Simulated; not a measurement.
# Ge4Si4, a composed functional: a self-consistent calculation at fixed positions

Program: an electronic-structure code (development build), plane waves with its own PAW datasets. The cell is a known structure type with other elements put in, then strained and with its atoms displaced. It was generated, and needn't be a real material.

## Input

Lengths are in Å, energies in eV and positions fractional. Keys for the starting density, mixing and convergence are left out.

```yaml
crystal:
  lattice:
    - [3.967028, -0.031331, -0.075138]
    - [2.030816, -6.055825, -0.120462]
    - [0.111165, -0.081231, -5.973901]
  atoms:
    - { symbol: Ge, position: [0.405964, 0.205928, 0.459199] }
    - { symbol: Ge, position: [0.587252, 0.822694, 0.93904] }
    - { symbol: Ge, position: [0.613142, 0.792366, 0.538287] }
    - { symbol: Ge, position: [0.401114, 0.191309, 0.07268] }
    - { symbol: Si, position: [0.058459, 0.89799, 0.252098] }
    - { symbol: Si, position: [0.941724, 0.103899, 0.733187] }
    - { symbol: Si, position: [0.205552, 0.57497, 0.749109] }
    - { symbol: Si, position: [0.749493, 0.450837, 0.277578] }
kpoints:
  mp_grid: { grid: [5, 3, 3], shift: [0.0, 0.0, 0.5] }
magnetization:
  spin_polarized: false
scf:
  occupations: { method: methfessel_paxton, width: 0.1734 }
  lower_state_search: "off"
hamiltonian:
  pseudopotentials: { kind: paw }
  xc: { exchange: r2scan, correlation: pbe }
basis:
  ecutwfc: 500
```

## Result

- Free energy: -19757.5114 eV per cell, -2469.6889 eV per atom (its zero depends on the PAW datasets)
- Energy extrapolated to zero smearing: -19757.5125 eV per cell
- Valence electrons: 72
- k-points at the start of the run: 23
- Spin: not polarised

Electrons near each atom are the smooth valence density's integral over a sphere (radii in Å: Ge 1.40, Si 1.40). The spheres may overlap, only waves up to 11 Å⁻¹ are summed, and the values aren't ionic charges.

| Atom | Electrons |
|---|---|
| Ge 1 | 13.20 |
| Ge 2 | 13.10 |
| Ge 3 | 13.15 |
| Ge 4 | 13.09 |
| Si 5 | 3.07 |
| Si 6 | 3.05 |
| Si 7 | 2.97 |
| Si 8 | 2.99 |

Long-wave Fourier components of the smooth valence density, as its integral over the cell times exp(-iG·r), in electrons:

| h k l | d, Å | Re | Im |
|---|---|---|---|
| 0 1 0 | 6.038 | 16.0 | -0.01 |
| 0 0 1 | 5.969 | -2.25 | -1.02 |
| 0 1 1 | 4.303 | -10.4 | 0.16 |
| 0 1 -1 | 4.189 | 15.4 | 0.02 |
| 1 1 0 | 3.784 | -31.3 | 1.12 |
| 1 0 0 | 3.750 | -31.5 | 0.43 |
| 1 1 1 | 3.261 | 5.66 | -0.32 |
| 1 0 1 | 3.215 | -5.97 | -0.56 |
| 1 0 -1 | 3.138 | 6.09 | -2.56 |
| 1 1 -1 | 3.134 | -5.86 | -1.02 |
| 0 2 0 | 3.019 | -27.7 | 0.71 |
| 0 0 2 | 2.985 | 26.0 | -0.53 |
| 1 2 0 | 2.846 | 9.90 | -0.48 |
| 1 -1 0 | 2.804 | 10.1 | -0.39 |

This state isn't known to be the ground state.
